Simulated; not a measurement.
# Nb2P2Bi2O10, PBE: a self-consistent calculation at fixed positions

Program: an electronic-structure code (development build), plane waves with its own PAW datasets. The cell is a stack of two films. It was generated, and needn't be a real material.

## Input

Lengths are in Å, energies in eV and positions fractional. Keys for the starting density, mixing and convergence are left out.

```yaml
crystal:
  lattice:
    - [3.609617, 0.009522, 0.008084]
    - [0.830285, -5.752733, 0.009406]
    - [0.024375, -0.014171, 10.91244]
  atoms:
    - { symbol: Nb, position: [0.500673, 0.679602, 0.181773] }
    - { symbol: Nb, position: [0.259878, 0.236967, 0.260044] }
    - { symbol: P, position: [0.041785, 0.622469, 0.037814] }
    - { symbol: P, position: [0.763092, 0.163042, 0.109567] }
    - { symbol: Bi, position: [0.189485, 0.112832, 0.611252] }
    - { symbol: Bi, position: [0.662854, 0.597817, 0.799683] }
    - { symbol: O, position: [0.170147, 0.124891, 0.934275] }
    - { symbol: O, position: [0.644651, 0.633275, 0.476096] }
    - { symbol: O, position: [0.654591, 0.387849, 0.358837] }
    - { symbol: O, position: [0.669343, 0.871733, 0.353776] }
    - { symbol: O, position: [0.65212, 0.151724, 0.885868] }
    - { symbol: O, position: [0.136534, 0.610291, 0.513374] }
    - { symbol: O, position: [0.16527, 0.894973, 0.811486] }
    - { symbol: O, position: [0.683136, 0.391128, 0.605629] }
    - { symbol: O, position: [0.655099, 0.85179, 0.604677] }
    - { symbol: O, position: [0.160803, 0.36567, 0.805222] }
kpoints:
  mp_grid: { grid: [5, 3, 2], shift: [0.5, 0.5, 0.0] }
magnetization:
  spin_polarized: false
scf:
  occupations: { method: fermi_dirac }
  lower_state_search: "off"
hamiltonian:
  pseudopotentials: { kind: paw }
  xc: pbe
basis:
  ecutwfc: 420
```

## Result

- Free energy: -41053.3945 eV per cell, -2565.8372 eV per atom (its zero depends on the PAW datasets)
- Energy extrapolated to zero smearing: -41053.2101 eV per cell
- Valence electrons: 126
- k-points at the start of the run: 16
- Spin: not polarised

Electrons near each atom are the smooth valence density's integral over a sphere (radii in Å: Nb 1.40, P 1.39, Bi 1.40, O 0.95). The spheres may overlap, only waves up to 11 Å⁻¹ are summed, and the values aren't ionic charges.

| Atom | Electrons |
|---|---|
| Nb 1 | 11.19 |
| Nb 2 | 11.21 |
| P 3 | 4.51 |
| P 4 | 4.38 |
| Bi 5 | 12.62 |
| Bi 6 | 12.68 |
| O 7 | 5.24 |
| O 8 | 5.18 |
| O 9 | 5.49 |
| O 10 | 5.37 |
| O 11 | 5.30 |
| O 12 | 5.29 |
| O 13 | 5.42 |
| O 14 | 5.47 |
| O 15 | 5.52 |
| O 16 | 5.56 |

Long-wave Fourier components of the smooth valence density, as its integral over the cell times exp(-iG·r), in electrons:

| h k l | d, Å | Re | Im |
|---|---|---|---|
| 0 0 1 | 10.912 | -8.28 | 9.94 |
| 0 1 0 | 5.755 | -6.64 | -2.59 |
| 0 0 2 | 5.456 | -13.7 | 0.83 |
| 0 1 1 | 5.096 | 3.21 | 0.17 |
| 0 1 -1 | 5.085 | 1.73 | -6.02 |
| 0 1 2 | 3.965 | 5.87 | -0.16 |
| 0 1 -2 | 3.954 | 0.81 | 6.75 |
| 0 0 3 | 3.637 | -14.5 | 17.0 |
| 1 0 0 | 3.574 | -12.2 | 1.37 |
| 1 0 1 | 3.401 | 3.77 | 4.91 |
| 1 0 -1 | 3.392 | 2.65 | -15.0 |
| 1 1 0 | 3.247 | -8.04 | -22.8 |
| 1 1 1 | 3.117 | 12.6 | 4.28 |
| 1 1 -1 | 3.108 | -2.79 | 1.72 |

This state isn't known to be the ground state.
